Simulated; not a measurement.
# AuS4K2, a composed functional: a self-consistent calculation at fixed positions

Program: an electronic-structure code (development build), plane waves with its own PAW datasets. The cell is a known structure type with other elements put in, then strained and with its atoms displaced. It was generated, and needn't be a real material.

## Input

Lengths are in Å, energies in eV and positions fractional. Keys for the starting density, mixing and convergence are left out.

```yaml
crystal:
  lattice:
    - [6.84532, -0.074774, 0.017771]
    - [-0.074774, 6.746449, 0.009851]
    - [0.010335, 0.005729, 4.021105]
  atoms:
    - { symbol: Au, position: [0.99723, 0.048884, 0.027284] }
    - { symbol: S, position: [0.220204, 0.205036, 0.999674] }
    - { symbol: S, position: [0.788621, 0.271365, 0.96552] }
    - { symbol: S, position: [0.763548, 0.747625, 0.990127] }
    - { symbol: S, position: [0.261616, 0.718286, 0.987722] }
    - { symbol: K, position: [0.49678, 0.000902, 0.470151] }
    - { symbol: K, position: [0.983327, 0.467598, 0.534761] }
kpoints:
  mp_grid: { grid: [3, 3, 5], shift: [0.5, 0.5, 0.5] }
magnetization:
  spin_polarized: false
scf:
  occupations: { method: fermi_dirac }
  lower_state_search: "off"
hamiltonian:
  pseudopotentials: { kind: paw }
  xc: { exchange: r2scan, correlation: pbe }
basis:
  ecutwfc: 500
```

## Result

- Free energy: -19867.7092 eV per cell, -2838.2442 eV per atom (its zero depends on the PAW datasets)
- Energy extrapolated to zero smearing: -19867.6138 eV per cell
- Valence electrons: 61
- k-points at the start of the run: 23
- Spin: not polarised

Electrons near each atom are the smooth valence density's integral over a sphere (radii in Å: Au 1.40, S 1.32, K 1.40). The spheres may overlap, only waves up to 11 Å⁻¹ are summed, and the values aren't ionic charges.

| Atom | Electrons |
|---|---|
| Au 1 | 18.61 |
| S 2 | 6.34 |
| S 3 | 5.57 |
| S 4 | 5.07 |
| S 5 | 4.97 |
| K 6 | 7.86 |
| K 7 | 7.99 |

Long-wave Fourier components of the smooth valence density, as its integral over the cell times exp(-iG·r), in electrons:

| h k l | d, Å | Re | Im |
|---|---|---|---|
| 1 0 0 | 6.844 | 19.2 | 0.93 |
| 0 1 0 | 6.745 | 15.9 | -6.52 |
| 1 -1 0 | 4.858 | 0.88 | 6.26 |
| 1 1 0 | 4.752 | 1.46 | -9.28 |
| 0 0 1 | 4.021 | 16.6 | -0.89 |
| 1 0 1 | 3.475 | 13.5 | -0.01 |
| 1 0 -1 | 3.459 | 14.9 | -0.59 |
| 0 1 1 | 3.458 | 11.6 | -7.14 |
| 0 1 -1 | 3.449 | 12.0 | 1.79 |
| 2 0 0 | 3.422 | 11.7 | 3.21 |
| 0 2 0 | 3.373 | 9.24 | -7.43 |
| 1 -1 1 | 3.100 | 21.8 | 1.18 |
| 1 -1 -1 | 3.095 | 21.0 | 6.54 |
| 2 -1 0 | 3.079 | 11.8 | 4.05 |

This state isn't known to be the ground state.
